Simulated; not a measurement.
# MnAu2, r2SCAN: a self-consistent calculation at fixed positions

Program: an electronic-structure code (development build), plane waves with its own PAW datasets. The cell matches entry 2310083 of the Crystallography Open Database, at 1.006 times its volume per atom.

## Input

Lengths are in Å, energies in eV and positions fractional. Keys for the starting density, mixing and convergence are left out.

```yaml
crystal:
  lattice:
    - [0.0, 3.369859, 0.0]
    - [3.369859, 0.0, 0.0]
    - [1.684929, 1.684929, -4.304761]
  atoms:
    - { symbol: Mn, position: [0.0, 0.0, 0.0] }
    - { symbol: Au, position: [0.35, 0.35, 0.3] }
    - { symbol: Au, position: [0.65, 0.65, 0.7] }
kpoints:
  mp_grid: { grid: [6, 6, 4], shift: [0.0, 0.0, 0.5] }
magnetization:
  spin_polarized: false
scf:
  occupations: { method: fermi_dirac, width: 0.021 }
  lower_state_search: "off"
hamiltonian:
  pseudopotentials: { kind: paw }
  xc: r2scan
basis:
  ecutwfc: 500
```

## Result

- Free energy: -30228.6770 eV per cell, -10076.2257 eV per atom (its zero depends on the PAW datasets)
- Energy extrapolated to zero smearing: -30228.6735 eV per cell
- Valence electrons: 53
- k-points at the start of the run: 42
- Spin: not polarised

Electrons near each atom are the smooth valence density's integral over a sphere (radii in Å: Mn 1.40, Au 1.40). The spheres may overlap, only waves up to 11 Å⁻¹ are summed, and the values aren't ionic charges.

| Atom | Electrons |
|---|---|
| Mn 1 | 14.33 |
| Au 2 | 17.97 |
| Au 3 | 17.97 |

Long-wave Fourier components of the smooth valence density, as its integral over the cell times exp(-iG·r), in electrons:

| h k l | d, Å | Re | Im |
|---|---|---|---|
| 0 0 1 | 4.305 | 3.19 | 0.00 |
| 0 1 0 | 3.138 | -3.66 | 0.00 |
| 0 1 1 | 3.138 | -3.66 | 0.00 |
| 1 0 0 | 3.138 | -3.66 | 0.00 |
| 1 0 1 | 3.138 | -3.66 | 0.00 |
| 1 1 1 | 2.383 | 27.0 | 0.00 |
| 1 -1 0 | 2.383 | 27.0 | 0.00 |
| 0 1 2 | 2.185 | 23.6 | 0.00 |
| 1 0 2 | 2.185 | 23.6 | 0.00 |
| 0 1 -1 | 2.185 | 23.6 | 0.00 |
| 1 0 -1 | 2.185 | 23.6 | 0.00 |
| 0 0 2 | 2.152 | -4.90 | 0.00 |
| 1 1 0 | 2.085 | 3.14 | 0.00 |
| 1 1 2 | 2.085 | 3.14 | 0.00 |

This state isn't known to be the ground state.
